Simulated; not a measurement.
# Li2O8C2Hg2, PBE: a self-consistent calculation at fixed positions

Program: an electronic-structure code (development build), plane waves with its own PAW datasets. The cell is a known structure type with other elements put in, at an estimated volume. It was generated, and needn't be a real material.

## Input

Lengths are in Å, energies in eV and positions fractional. Keys for the starting density, mixing and convergence are left out.

```yaml
crystal:
  lattice:
    - [2.785671, 4.225403, 0.0]
    - [2.785671, -4.225403, 0.0]
    - [0.0, 0.0, -6.367947]
  atoms:
    - { symbol: Li, position: [0.675, 0.325, 0.75] }
    - { symbol: Li, position: [0.325, 0.675, 0.25] }
    - { symbol: O, position: [0.246, 0.754, 0.956] }
    - { symbol: O, position: [0.754, 0.246, 0.456] }
    - { symbol: O, position: [0.754, 0.246, 0.044] }
    - { symbol: O, position: [0.246, 0.754, 0.544] }
    - { symbol: C, position: [0.3504, 0.6496, 0.75] }
    - { symbol: C, position: [0.6496, 0.3504, 0.25] }
    - { symbol: O, position: [0.693, 0.761, 0.75] }
    - { symbol: O, position: [0.307, 0.239, 0.25] }
    - { symbol: O, position: [0.761, 0.693, 0.25] }
    - { symbol: O, position: [0.239, 0.307, 0.75] }
    - { symbol: Hg, position: [0.0, 0.0, 0.0] }
    - { symbol: Hg, position: [0.0, 0.0, 0.5] }
kpoints:
  mp_grid: { grid: [4, 4, 3], shift: [0.5, 0.5, 0.5] }
magnetization:
  spin_polarized: false
scf:
  occupations: { method: fermi_dirac }
  lower_state_search: "off"
hamiltonian:
  pseudopotentials: { kind: paw }
  xc: pbe
basis:
  ecutwfc: 420
```

## Result

- Free energy: -33065.0609 eV per cell, -2361.7901 eV per atom (its zero depends on the PAW datasets)
- Energy extrapolated to zero smearing: -33064.9627 eV per cell
- Valence electrons: 102
- k-points at the start of the run: 12
- Spin: not polarised

Electrons near each atom are the smooth valence density's integral over a sphere (radii in Å: Li 1.40, O 0.95, C 1.06, Hg 1.40). The spheres may overlap, only waves up to 11 Å⁻¹ are summed, and the values aren't ionic charges.

| Atom | Electrons |
|---|---|
| Li 1 | 3.10 |
| Li 2 | 3.10 |
| O 3 | 5.64 |
| O 4 | 5.64 |
| O 5 | 5.64 |
| O 6 | 5.64 |
| C 7 | 3.92 |
| C 8 | 3.92 |
| O 9 | 5.63 |
| O 10 | 5.63 |
| O 11 | 5.63 |
| O 12 | 5.63 |
| Hg 13 | 18.77 |
| Hg 14 | 18.77 |

Long-wave Fourier components of the smooth valence density, as its integral over the cell times exp(-iG·r), in electrons:

| h k l | d, Å | Re | Im |
|---|---|---|---|
| 0 1 0 | 4.652 | 24.1 | 0.00 |
| 1 0 0 | 4.652 | 24.1 | 0.00 |
| 1 -1 0 | 4.225 | 24.6 | 0.00 |
| 0 1 1 | 3.756 | -6.28 | 0.00 |
| 0 1 -1 | 3.756 | 6.28 | 0.00 |
| 1 0 1 | 3.756 | 6.28 | 0.00 |
| 1 0 -1 | 3.756 | -6.28 | 0.00 |
| 1 -1 1 | 3.521 | -8.81 | 0.00 |
| 1 -1 -1 | 3.521 | 8.81 | 0.00 |
| 0 0 2 | 3.184 | 15.6 | 0.00 |
| 1 1 0 | 2.786 | 30.9 | 0.00 |
| 0 1 2 | 2.627 | 28.2 | 0.00 |
| 0 1 -2 | 2.627 | 28.2 | 0.00 |
| 1 0 2 | 2.627 | 28.2 | 0.00 |

This state isn't known to be the ground state.
